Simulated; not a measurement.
# Tl4O8C4, r2SCAN: a self-consistent calculation at fixed positions

Program: an electronic-structure code (development build), plane waves with its own PAW datasets. The cell is strained, with displaced atoms. It was generated, and needn't be a real material.

## Input

Lengths are in Å, energies in eV and positions fractional. Keys for the starting density, mixing and convergence are left out.

```yaml
crystal:
  lattice:
    - [6.648071, -0.210143, 0.154677]
    - [-0.185561, 6.180067, 0.079013]
    - [-0.919118, 0.122878, 6.362369]
  atoms:
    - { symbol: Tl, position: [0.183913, 0.054726, 0.326475] }
    - { symbol: Tl, position: [0.80674, 0.553904, 0.166594] }
    - { symbol: Tl, position: [0.802125, 0.946716, 0.675767] }
    - { symbol: Tl, position: [0.186273, 0.434151, 0.822063] }
    - { symbol: O, position: [0.243286, 0.934659, 0.936979] }
    - { symbol: O, position: [0.757443, 0.431338, 0.55676] }
    - { symbol: O, position: [0.754531, 0.071124, 0.061123] }
    - { symbol: O, position: [0.23853, 0.566437, 0.44677] }
    - { symbol: O, position: [0.522841, 0.735517, 0.859932] }
    - { symbol: O, position: [0.480091, 0.246615, 0.641325] }
    - { symbol: O, position: [0.489656, 0.267051, 0.136794] }
    - { symbol: O, position: [0.507635, 0.751342, 0.364647] }
    - { symbol: C, position: [0.439562, 0.905499, 0.945234] }
    - { symbol: C, position: [0.56447, 0.401277, 0.544047] }
    - { symbol: C, position: [0.570771, 0.101584, 0.054183] }
    - { symbol: C, position: [0.442406, 0.601745, 0.4511] }
kpoints:
  mp_grid: { grid: [3, 3, 3], shift: [0.0, 0.0, 0.5] }
magnetization:
  spin_polarized: false
scf:
  occupations: { method: fermi_dirac }
  lower_state_search: "off"
hamiltonian:
  pseudopotentials: { kind: paw }
  xc: r2scan
basis:
  ecutwfc: 500
```

## Result

- Free energy: -51385.1035 eV per cell, -3211.5690 eV per atom (its zero depends on the PAW datasets)
- Energy extrapolated to zero smearing: -51385.1035 eV per cell
- Valence electrons: 116
- k-points at the start of the run: 14
- Spin: not polarised

Electrons near each atom are the smooth valence density's integral over a sphere (radii in Å: Tl 1.40, O 0.95, C 1.06). The spheres may overlap, only waves up to 11 Å⁻¹ are summed, and the values aren't ionic charges.

| Atom | Electrons |
|---|---|
| Tl 1 | 11.12 |
| Tl 2 | 11.13 |
| Tl 3 | 11.13 |
| Tl 4 | 11.13 |
| O 5 | 5.83 |
| O 6 | 5.92 |
| O 7 | 5.97 |
| O 8 | 5.82 |
| O 9 | 5.78 |
| O 10 | 5.95 |
| O 11 | 5.83 |
| O 12 | 6.14 |
| C 13 | 4.85 |
| C 14 | 5.45 |
| C 15 | 5.30 |
| C 16 | 5.71 |

Long-wave Fourier components of the smooth valence density, as its integral over the cell times exp(-iG·r), in electrons:

| h k l | d, Å | Re | Im |
|---|---|---|---|
| 1 0 0 | 6.594 | -17.8 | 0.82 |
| 0 0 1 | 6.380 | -0.03 | 0.75 |
| 0 1 0 | 6.169 | -0.72 | -1.18 |
| 1 0 -1 | 4.883 | -0.26 | 1.58 |
| 1 -1 0 | 4.640 | 3.71 | 0.45 |
| 0 1 1 | 4.500 | 10.1 | -0.28 |
| 1 1 0 | 4.381 | -2.28 | -0.69 |
| 0 1 -1 | 4.372 | 9.56 | -0.74 |
| 1 0 1 | 4.335 | 0.32 | 0.90 |
| 1 -1 -1 | 3.955 | 8.31 | -1.17 |
| 1 1 -1 | 3.714 | 6.35 | 1.94 |
| 1 -1 1 | 3.578 | -28.2 | -0.75 |
| 1 1 1 | 3.517 | -28.0 | -2.30 |
| 2 0 0 | 3.297 | -16.1 | -2.19 |

This state isn't known to be the ground state.
